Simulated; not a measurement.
# CeB6, PBE: a self-consistent calculation at fixed positions

Program: an electronic-structure code (development build), plane waves with its own PAW datasets. The cell is a slab in vacuum. It was generated, and needn't be a real material.

## Input

Lengths are in Å, energies in eV and positions fractional. Keys for the starting density, mixing and convergence are left out.

```yaml
crystal:
  lattice:
    - [4.090286, 0.0, 0.0]
    - [0.029439, 4.2924, 0.0]
    - [0.0, 0.0, 11.22962]
  atoms:
    - { symbol: Ce, position: [0.484699, 0.515481, 0.130043] }
    - { symbol: B, position: [0.014078, 0.012607, 0.05395] }
    - { symbol: B, position: [0.008545, 0.009843, 0.212618] }
    - { symbol: B, position: [0.300832, 0.992901, 0.317668] }
    - { symbol: B, position: [0.728392, 0.007423, 0.305539] }
    - { symbol: B, position: [0.006183, 0.312134, 0.307231] }
    - { symbol: B, position: [0.025747, 0.723002, 0.310641] }
kpoints:
  mp_grid: { grid: [5, 4, 1], shift: [0.5, 0.5, 0.0] }
magnetization:
  spin_polarized: false
scf:
  occupations: { method: fermi_dirac }
  lower_state_search: "off"
hamiltonian:
  pseudopotentials: { kind: paw }
  xc: pbe
basis:
  ecutwfc: 420
```

## Result

- Free energy: -7506.6300 eV per cell, -1072.3757 eV per atom (its zero depends on the PAW datasets)
- Energy extrapolated to zero smearing: -7506.4977 eV per cell
- Valence electrons: 30
- k-points at the start of the run: 10
- Spin: not polarised

Electrons near each atom are the smooth valence density's integral over a sphere (radii in Å: Ce 1.40, B 1.15). The spheres may overlap, only waves up to 11 Å⁻¹ are summed, and the values aren't ionic charges.

| Atom | Electrons |
|---|---|
| Ce 1 | 9.19 |
| B 2 | 2.40 |
| B 3 | 3.85 |
| B 4 | 3.31 |
| B 5 | 3.42 |
| B 6 | 3.19 |
| B 7 | 3.43 |

Long-wave Fourier components of the smooth valence density, as the integral over the cell of the density times exp(-iG·r), in electrons:

| h k l | d, Å | Re | Im |
|---|---|---|---|
| 0 0 1 | 11.230 | 6.62 | -22.3 |
| 0 0 2 | 5.615 | -7.89 | -4.71 |
| 0 1 0 | 4.292 | 0.10 | 0.55 |
| 1 0 0 | 4.090 | 0.32 | -1.29 |
| 0 1 1 | 4.010 | -2.75 | -0.12 |
| 0 1 -1 | 4.010 | -3.63 | 0.39 |
| 1 0 1 | 3.843 | -3.88 | -0.88 |
| 1 0 -1 | 3.843 | -2.18 | 0.11 |
| 0 0 3 | 3.743 | 1.38 | -0.87 |
| 0 1 2 | 3.410 | -1.27 | 5.29 |
| 0 1 -2 | 3.410 | -1.76 | -5.48 |
| 1 0 2 | 3.306 | -2.05 | 5.15 |
| 1 0 -2 | 3.306 | -1.42 | -5.09 |
| 1 1 0 | 2.971 | 6.00 | -0.16 |

This state isn't known to be the ground state. Spin polarisation was switched off, and a magnetic state may lie much lower.
